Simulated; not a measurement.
# K2As2Sn2, a composed functional: a self-consistent calculation at fixed positions

Program: an electronic-structure code (development build), plane waves with its own PAW datasets. The cell is strained, with displaced atoms. It was generated, and needn't be a real material.

## Input

Lengths are in Å, energies in eV and positions fractional. Keys for the starting density, mixing and convergence are left out.

```yaml
crystal:
  lattice:
    - [4.090084, -0.00914, 0.005071]
    - [-2.052957, 3.583354, 0.007133]
    - [0.015876, 0.034949, 12.877199]
  atoms:
    - { symbol: K, position: [0.406792, 0.643872, 0.008861] }
    - { symbol: K, position: [0.62618, 0.263002, 0.508616] }
    - { symbol: As, position: [0.378633, 0.688331, 0.672808] }
    - { symbol: As, position: [0.663184, 0.321836, 0.162223] }
    - { symbol: Sn, position: [0.999182, 0.991777, 0.279861] }
    - { symbol: Sn, position: [0.959024, 0.970745, 0.764744] }
kpoints:
  mp_grid: { grid: [3, 3, 1], shift: [0, 0, 0] }
magnetization:
  spin_polarized: false
scf:
  occupations: { method: fermi_dirac }
hamiltonian:
  pseudopotentials: { kind: paw }
  xc: { exchange: pbesol, correlation: pbesol, exx: { coeff: 0.394 } }
basis:
  ecutwfc: 420
```

## Result

The hybrid ran on the mesh above. Its free energy and density were then corrected to a 5×5×2 mesh, by adding the change that a PBEsol run showed between the two meshes.

- Free energy: -24701.8537 eV per cell, -4116.9756 eV per atom (its zero depends on the PAW datasets)
- Valence electrons: 76
- k-points at the start of the run: 5
- Spin: not polarised

Electrons near each atom are the smooth valence density's integral over a sphere (radii in Å: K 1.40, As 1.40, Sn 1.40). The spheres may overlap, only waves up to 11 Å⁻¹ are summed, and the values aren't ionic charges.

| Atom | Electrons |
|---|---|
| K 1 | 7.88 |
| K 2 | 7.87 |
| As 3 | 14.24 |
| As 4 | 14.02 |
| Sn 5 | 12.11 |
| Sn 6 | 12.28 |

Long-wave Fourier components of the smooth valence density, as the integral over the cell of the density times exp(-iG·r), in electrons:

| h k l | d, Å | Re | Im |
|---|---|---|---|
| 0 0 1 | 12.877 | -0.41 | 0.64 |
| 0 0 2 | 6.439 | -22.0 | -18.4 |
| 0 0 3 | 4.292 | 2.54 | -3.58 |
| 0 1 0 | 3.579 | 5.37 | 1.29 |
| 1 -1 0 | 3.558 | 5.14 | 2.67 |
| 1 0 0 | 3.544 | -4.46 | 5.08 |
| 0 1 1 | 3.453 | -22.6 | 0.71 |
| 0 1 -1 | 3.443 | 13.7 | -0.44 |
| 1 -1 -1 | 3.430 | 19.5 | -1.05 |
| 1 -1 1 | 3.429 | -15.4 | 1.79 |
| 1 0 1 | 3.421 | 11.3 | -0.73 |
| 1 0 -1 | 3.413 | -13.0 | 3.89 |
| 0 0 4 | 3.219 | 14.3 | 6.80 |
| 0 1 2 | 3.135 | -16.3 | 8.26 |

This state isn't known to be the ground state.
